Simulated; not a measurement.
# Ta4S8Sn4, PBE: a self-consistent calculation at fixed positions

Program: an electronic-structure code (development build), plane waves with its own PAW datasets. The cell is a slab in vacuum. It was generated, and needn't be a real material.

## Input

Lengths are in Å, energies in eV and positions fractional. Keys for the starting density, mixing and convergence are left out.

```yaml
crystal:
  lattice:
    - [16.536199, 0.0, 0.0]
    - [-0.022128, 3.20296, 0.0]
    - [0.0, 0.0, 21.87094481]
  atoms:
    - { symbol: Ta, position: [0.253923, 0.413126, 0.38864348] }
    - { symbol: Ta, position: [0.245443, 0.930881, 0.525808] }
    - { symbol: Ta, position: [0.764634, 0.926465, 0.43403506] }
    - { symbol: Ta, position: [0.760655, 0.407515, 0.56447803] }
    - { symbol: S, position: [0.169912, 0.408113, 0.48291382] }
    - { symbol: S, position: [0.165471, 0.954773, 0.60338464] }
    - { symbol: S, position: [0.651909, 0.439045, 0.47750871] }
    - { symbol: S, position: [0.665712, 0.969885, 0.60303009] }
    - { symbol: S, position: [0.344056, 0.424854, 0.47844337] }
    - { symbol: S, position: [0.345623, 0.9207, 0.61135653] }
    - { symbol: S, position: [0.843936, 0.453524, 0.47569317] }
    - { symbol: S, position: [0.852054, 0.00061, 0.60443987] }
    - { symbol: Sn, position: [0.001132, 0.411877, 0.48388738] }
    - { symbol: Sn, position: [0.999818, 0.916909, 0.60288749] }
    - { symbol: Sn, position: [0.495626, 0.421767, 0.47603087] }
    - { symbol: Sn, position: [0.509585, 0.943448, 0.60915598] }
kpoints:
  mp_grid: { grid: [1, 6, 1], shift: [0.5, 0.0, 0.0] }
magnetization:
  spin_polarized: false
scf:
  occupations: { method: fermi_dirac }
  lower_state_search: "off"
hamiltonian:
  pseudopotentials: { kind: paw }
  xc: pbe
efield:
  axis: 3
  dipole_correction: true
  amplitude: -0.023
basis:
  ecutwfc: 420
```

## Result

- Free energy: -71041.2103 eV per cell, -4440.0756 eV per atom (its zero depends on the PAW datasets)
- Energy extrapolated to zero smearing: -71041.0366 eV per cell
- Valence electrons: 156
- k-points at the start of the run: 4
- Spin: not polarised

Electrons near each atom are the smooth valence density's integral over a sphere (radii in Å: Ta 1.40, S 1.32, Sn 1.40). The spheres may overlap, only waves up to 11 Å⁻¹ are summed, and the values aren't ionic charges.

| Atom | Electrons |
|---|---|
| Ta 1 | 10.93 |
| Ta 2 | 11.89 |
| Ta 3 | 11.37 |
| Ta 4 | 11.61 |
| S 5 | 5.84 |
| S 6 | 5.47 |
| S 7 | 5.39 |
| S 8 | 5.56 |
| S 9 | 5.57 |
| S 10 | 5.16 |
| S 11 | 5.90 |
| S 12 | 5.67 |
| Sn 13 | 12.20 |
| Sn 14 | 12.23 |
| Sn 15 | 12.19 |
| Sn 16 | 12.11 |

Long-wave Fourier components of the smooth valence density, as its integral over the cell times exp(-iG·r), in electrons:

| h k l | d, Å | Re | Im |
|---|---|---|---|
| 0 0 1 | 21.871 | -137 | 18.8 |
| 1 0 0 | 16.536 | 1.70 | -0.24 |
| 1 0 1 | 13.190 | -8.01 | -0.27 |
| 1 0 -1 | 13.190 | 3.94 | -1.27 |
| 0 0 2 | 10.935 | 89.5 | -26.9 |
| 1 0 2 | 9.121 | 10.7 | 1.03 |
| 1 0 -2 | 9.121 | -5.39 | 4.10 |
| 2 0 0 | 8.268 | -12.9 | 3.72 |
| 2 0 1 | 7.734 | 12.7 | 10.4 |
| 2 0 -1 | 7.734 | 10.3 | -16.8 |
| 0 0 3 | 7.290 | -35.5 | 19.8 |
| 1 0 3 | 6.671 | -7.66 | 0.47 |
| 1 0 -3 | 6.671 | 2.03 | -5.62 |
| 2 0 2 | 6.595 | -10.1 | -17.0 |

This state isn't known to be the ground state.
